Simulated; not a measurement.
# PClBa2, PBE with spin-orbit coupling: a self-consistent calculation at fixed positions

Program: an electronic-structure code (development build), plane waves with its own PAW datasets. The cell matches entry 1541841 of the Crystallography Open Database, at 1.010 times its volume per atom.

## Input

Lengths are in Å, energies in eV and positions fractional. Keys for the starting density, mixing and convergence are left out.

```yaml
crystal:
  lattice:
    - [2.32323, 4.02395, 0.0]
    - [-2.32323, 4.02395, 0.0]
    - [-2.32323, 1.341313, 7.595273]
  atoms:
    - { symbol: P, position: [0.5, 0.0, 0.5] }
    - { symbol: Cl, position: [0.0, 0.0, 0.0] }
    - { symbol: Ba, position: [0.245, 0.51, 0.735] }
    - { symbol: Ba, position: [0.755, 0.49, 0.265] }
kpoints:
  mp_grid: { grid: [5, 5, 3], shift: [0.0, 0.0, 0.5] }
magnetization:
  noncollinear: true
  spin_orbit: true
scf:
  occupations: { method: fermi_dirac }
hamiltonian:
  pseudopotentials: { kind: paw_fr }
  xc: pbe
basis:
  ecutwfc: 420
```

## Result

- Free energy: -13750.5626 eV per cell, -3437.6407 eV per atom (its zero depends on the PAW datasets)
- Energy extrapolated to zero smearing: -13750.5614 eV per cell
- Valence electrons: 32
- k-points at the start of the run: 24
- Spin: spinor wavefunctions, with every site's spin moment under 0.01 μB

Electrons near each atom are the smooth valence density's integral over a sphere (radii in Å: P 1.39, Cl 1.28, Ba 1.40). The spheres may overlap, only waves up to 11 Å⁻¹ are summed, and the values aren't ionic charges.

| Atom | Electrons |
|---|---|
| P 1 | 4.39 |
| Cl 2 | 6.22 |
| Ba 3 | 7.36 |
| Ba 4 | 7.36 |

Long-wave Fourier components of the smooth valence density, as its integral over the cell times exp(-iG·r), in electrons:

| h k l | d, Å | Re | Im |
|---|---|---|---|
| 0 0 1 | 7.595 | 0.11 | 0.00 |
| 0 1 1 | 3.963 | 2.11 | 0.00 |
| 1 1 0 | 3.963 | 2.11 | 0.00 |
| 1 0 0 | 3.963 | 2.11 | 0.00 |
| 0 0 2 | 3.798 | -2.18 | 0.00 |
| 0 1 0 | 3.794 | -2.26 | 0.00 |
| 1 1 1 | 3.794 | -2.26 | 0.00 |
| 1 0 -1 | 3.794 | -2.26 | 0.00 |
| 1 1 -1 | 3.287 | 14.2 | 0.00 |
| 0 1 2 | 3.287 | 14.2 | 0.00 |
| 1 0 1 | 3.287 | 14.2 | 0.00 |
| 0 1 -1 | 3.016 | 2.79 | 0.00 |
| 1 0 -2 | 3.016 | 2.79 | 0.00 |
| 1 1 2 | 3.016 | 2.79 | 0.00 |

This state isn't known to be the ground state.
